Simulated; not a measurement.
# ScSe, revPBE: a self-consistent calculation at fixed positions

Program: an electronic-structure code (development build), plane waves with its own PAW datasets. The cell is a known structure type with other elements put in, then strained and with its atoms displaced. It was generated, and needn't be a real material.

## Input

Lengths are in Å, energies in eV and positions fractional. Keys for the starting density, mixing and convergence are left out.

```yaml
crystal:
  lattice:
    - [2.8e-05, 2.682172, 2.680256]
    - [2.679267, 0.001192, 2.679093]
    - [2.682475, 2.684215, -0.002016]
  atoms:
    - { symbol: Sc, position: [0.497441, 0.503547, 0.486878] }
    - { symbol: Se, position: [0.003033, 0.987373, 0.01689] }
kpoints:
  mp_grid: { grid: [6, 6, 6], shift: [0.0, 0.0, 0.0] }
magnetization:
  spin_polarized: false
scf:
  occupations: { method: fermi_dirac, width: 0.0759 }
  lower_state_search: "off"
hamiltonian:
  pseudopotentials: { kind: paw }
  xc: revpbe
basis:
  ecutwfc: 420
```

## Result

- Free energy: -7615.2949 eV per cell, -3807.6475 eV per atom (its zero depends on the PAW datasets)
- Energy extrapolated to zero smearing: -7615.2844 eV per cell
- Valence electrons: 27
- k-points at the start of the run: 112
- Spin: not polarised

Electrons near each atom are the smooth valence density's integral over a sphere (radii in Å: Sc 1.40, Se 1.40). The spheres may overlap, only waves up to 11 Å⁻¹ are summed, and the values aren't ionic charges.

| Atom | Electrons |
|---|---|
| Sc 1 | 9.72 |
| Se 2 | 15.36 |

Long-wave Fourier components of the smooth valence density, as the integral over the cell of the density times exp(-iG·r), in electrons:

| h k l | d, Å | Re | Im |
|---|---|---|---|
| 0 0 1 | 3.099 | 4.60 | -1.74 |
| 1 1 1 | 3.096 | 4.65 | -1.02 |
| 1 0 0 | 3.096 | 4.64 | -0.32 |
| 0 1 0 | 3.094 | 4.61 | 1.04 |
| 1 0 1 | 2.683 | 15.7 | -0.68 |
| 0 1 1 | 2.681 | 15.8 | 0.08 |
| 1 1 0 | 2.681 | 15.8 | 0.57 |
| 1 1 2 | 1.897 | 11.0 | -0.52 |
| 1 0 -1 | 1.897 | 11.1 | 0.39 |
| 0 1 -1 | 1.897 | 11.0 | 0.97 |
| 2 1 1 | 1.896 | 11.1 | -0.13 |
| 1 -1 0 | 1.895 | 11.1 | -0.58 |
| 1 2 1 | 1.895 | 11.1 | 0.45 |
| 1 0 2 | 1.618 | 3.13 | -1.91 |

This state isn't known to be the ground state.
